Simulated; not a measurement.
# Ca3GaI3, a composed functional: a self-consistent calculation at fixed positions

Program: an electronic-structure code (development build), plane waves with its own PAW datasets. The cell is a known structure type with other elements put in, at an estimated volume. It was generated, and needn't be a real material.

## Input

Lengths are in Å, energies in eV and positions fractional. Keys for the starting density, mixing and convergence are left out.

```yaml
crystal:
  lattice:
    - [6.127937, 0.0, 0.0]
    - [0.0, 6.127937, 0.0]
    - [0.0, 0.0, 6.127937]
  atoms:
    - { symbol: Ca, position: [0.5, 0.5, 0.0] }
    - { symbol: Ca, position: [0.0, 0.5, 0.5] }
    - { symbol: Ca, position: [0.5, 0.0, 0.5] }
    - { symbol: Ga, position: [0.5, 0.5, 0.5] }
    - { symbol: I, position: [0.5, 0.0, 0.0] }
    - { symbol: I, position: [0.0, 0.5, 0.0] }
    - { symbol: I, position: [0.0, 0.0, 0.5] }
kpoints:
  mp_grid: { grid: [3, 3, 3], shift: [0.0, 0.0, 0.0] }
magnetization:
  spin_polarized: false
scf:
  occupations: { method: fermi_dirac, width: 0.0347 }
  lower_state_search: "off"
hamiltonian:
  pseudopotentials: { kind: paw }
  xc: { exchange: slater, correlation: lda }
basis:
  ecutwfc: 420
```

## Result

- Free energy: -31099.6956 eV per cell, -4442.8137 eV per atom (its zero depends on the PAW datasets)
- Energy extrapolated to zero smearing: -31099.6704 eV per cell
- Valence electrons: 94
- k-points at the start of the run: 4
- Spin: not polarised

Electrons near each atom are the smooth valence density's integral over a sphere (radii in Å: Ca 1.40, Ga 1.40, I 1.40). The spheres may overlap, only waves up to 11 Å⁻¹ are summed, and the values aren't ionic charges.

| Atom | Electrons |
|---|---|
| Ca 1 | 8.47 |
| Ca 2 | 8.47 |
| Ca 3 | 8.47 |
| Ga 4 | 11.96 |
| I 5 | 15.17 |
| I 6 | 15.17 |
| I 7 | 15.17 |

Long-wave Fourier components of the smooth valence density, as its integral over the cell times exp(-iG·r), in electrons:

| h k l | d, Å | Re | Im |
|---|---|---|---|
| 0 0 1 | 6.128 | -5.37 | 0.00 |
| 0 1 0 | 6.128 | -5.37 | 0.00 |
| 1 0 0 | 6.128 | -5.37 | 0.00 |
| 0 1 1 | 4.333 | -9.22 | 0.00 |
| 0 1 -1 | 4.333 | -9.22 | 0.00 |
| 1 0 1 | 4.333 | -9.22 | 0.00 |
| 1 0 -1 | 4.333 | -9.22 | 0.00 |
| 1 1 0 | 4.333 | -9.22 | 0.00 |
| 1 -1 0 | 4.333 | -9.22 | 0.00 |
| 1 1 1 | 3.538 | -25.4 | 0.00 |
| 1 1 -1 | 3.538 | -25.4 | 0.00 |
| 1 -1 1 | 3.538 | -25.4 | 0.00 |
| 1 -1 -1 | 3.538 | -25.4 | 0.00 |
| 0 0 2 | 3.064 | 57.2 | 0.00 |

This state isn't known to be the ground state.
